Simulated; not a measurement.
# Ti8N7Br8, PBE: a self-consistent calculation at fixed positions

Program: an electronic-structure code (development build), plane waves with its own PAW datasets. The cell is a crystal's, with a point defect. It was generated, and needn't be a real material.

## Input

Lengths are in Å, energies in eV and positions fractional. Keys for the starting density, mixing and convergence are left out.

```yaml
crystal:
  lattice:
    - [7.803976, 0.004026, -0.006421]
    - [0.003433, 6.683327, -0.006775]
    - [3.895177, -0.006414, 8.379381]
  atoms:
    - { symbol: Ti, position: [0.459806, 0.25092, 0.084561] }
    - { symbol: Ti, position: [0.46668, 0.749118, 0.076877] }
    - { symbol: Ti, position: [0.957994, 0.246555, 0.082015] }
    - { symbol: Ti, position: [0.960248, 0.745162, 0.075064] }
    - { symbol: Ti, position: [0.293579, 0.997507, 0.915508] }
    - { symbol: Ti, position: [0.291158, 0.500356, 0.915498] }
    - { symbol: Ti, position: [0.792139, 0.001995, 0.926134] }
    - { symbol: Ti, position: [0.78616, 0.49784, 0.919014] }
    - { symbol: "N", position: [0.025864, 0.000341, 0.949117] }
    - { symbol: "N", position: [0.026699, 0.505452, 0.946912] }
    - { symbol: "N", position: [0.523893, 0.004037, 0.952177] }
    - { symbol: "N", position: [0.524045, 0.498013, 0.945755] }
    - { symbol: "N", position: [0.229526, 0.252054, 0.049237] }
    - { symbol: "N", position: [0.228499, 0.750489, 0.0509] }
    - { symbol: "N", position: [0.727833, 0.746561, 0.047486] }
    - { symbol: Br, position: [0.335866, 0.000812, 0.330685] }
    - { symbol: Br, position: [0.330965, 0.505381, 0.330595] }
    - { symbol: Br, position: [0.834486, 0.995203, 0.327931] }
    - { symbol: Br, position: [0.830427, 0.499855, 0.333021] }
    - { symbol: Br, position: [0.41562, 0.253061, 0.668068] }
    - { symbol: Br, position: [0.419683, 0.740764, 0.667834] }
    - { symbol: Br, position: [0.917765, 0.246856, 0.668274] }
    - { symbol: Br, position: [0.917564, 0.750102, 0.668001] }
kpoints:
  mp_grid: { grid: [3, 3, 2], shift: [0.5, 0.5, 0.0] }
magnetization:
  spin_polarized: false
scf:
  occupations: { method: fermi_dirac, width: 0.0258 }
  lower_state_search: "off"
hamiltonian:
  pseudopotentials: { kind: paw }
  xc: pbe
basis:
  ecutwfc: 420
```

## Result

- Free energy: -44980.1246 eV per cell, -1955.6576 eV per atom (its zero depends on the PAW datasets)
- Energy extrapolated to zero smearing: -44980.1152 eV per cell
- Valence electrons: 187
- k-points at the start of the run: 10
- Spin: not polarised

Electrons near each atom are the smooth valence density's integral over a sphere (radii in Å: Ti 1.40, N 1.02, Br 1.40). The spheres may overlap, only waves up to 11 Å⁻¹ are summed, and the values aren't ionic charges.

| Atom | Electrons |
|---|---|
| Ti 1 | 11.40 |
| Ti 2 | 11.70 |
| Ti 3 | 11.29 |
| Ti 4 | 11.76 |
| Ti 5 | 11.59 |
| Ti 6 | 11.69 |
| Ti 7 | 11.47 |
| Ti 8 | 11.44 |
| N 9 | 5.06 |
| N 10 | 5.03 |
| N 11 | 5.03 |
| N 12 | 5.04 |
| N 13 | 4.99 |
| N 14 | 5.00 |
| N 15 | 5.08 |
| Br 16 | 6.07 |
| Br 17 | 6.07 |
| Br 18 | 6.07 |
| Br 19 | 6.06 |
| Br 20 | 6.08 |
| Br 21 | 6.07 |
| Br 22 | 6.06 |
| Br 23 | 6.03 |

Long-wave Fourier components of the smooth valence density, as the integral over the cell of the density times exp(-iG·r), in electrons:

| h k l | d, Å | Re | Im |
|---|---|---|---|
| 0 0 1 | 8.383 | 84.3 | 1.99 |
| 1 0 0 | 7.079 | -0.03 | -4.13 |
| 1 0 1 | 7.071 | -0.18 | -3.71 |
| 0 1 0 | 6.683 | -0.70 | 4.84 |
| 0 1 -1 | 5.231 | -0.70 | 5.26 |
| 0 1 1 | 5.221 | 1.21 | 3.59 |
| 1 1 0 | 4.864 | -3.61 | -0.34 |
| 1 1 1 | 4.857 | -3.71 | 1.66 |
| 1 -1 1 | 4.857 | 4.41 | -0.51 |
| 1 -1 0 | 4.856 | 4.89 | 0.71 |
| 1 0 -1 | 4.547 | 0.94 | -2.98 |
| 1 0 2 | 4.540 | -0.72 | -2.15 |
| 0 0 2 | 4.191 | 42.7 | 3.00 |
| 2 0 1 | 3.902 | 4.09 | 1.04 |

This state isn't known to be the ground state.
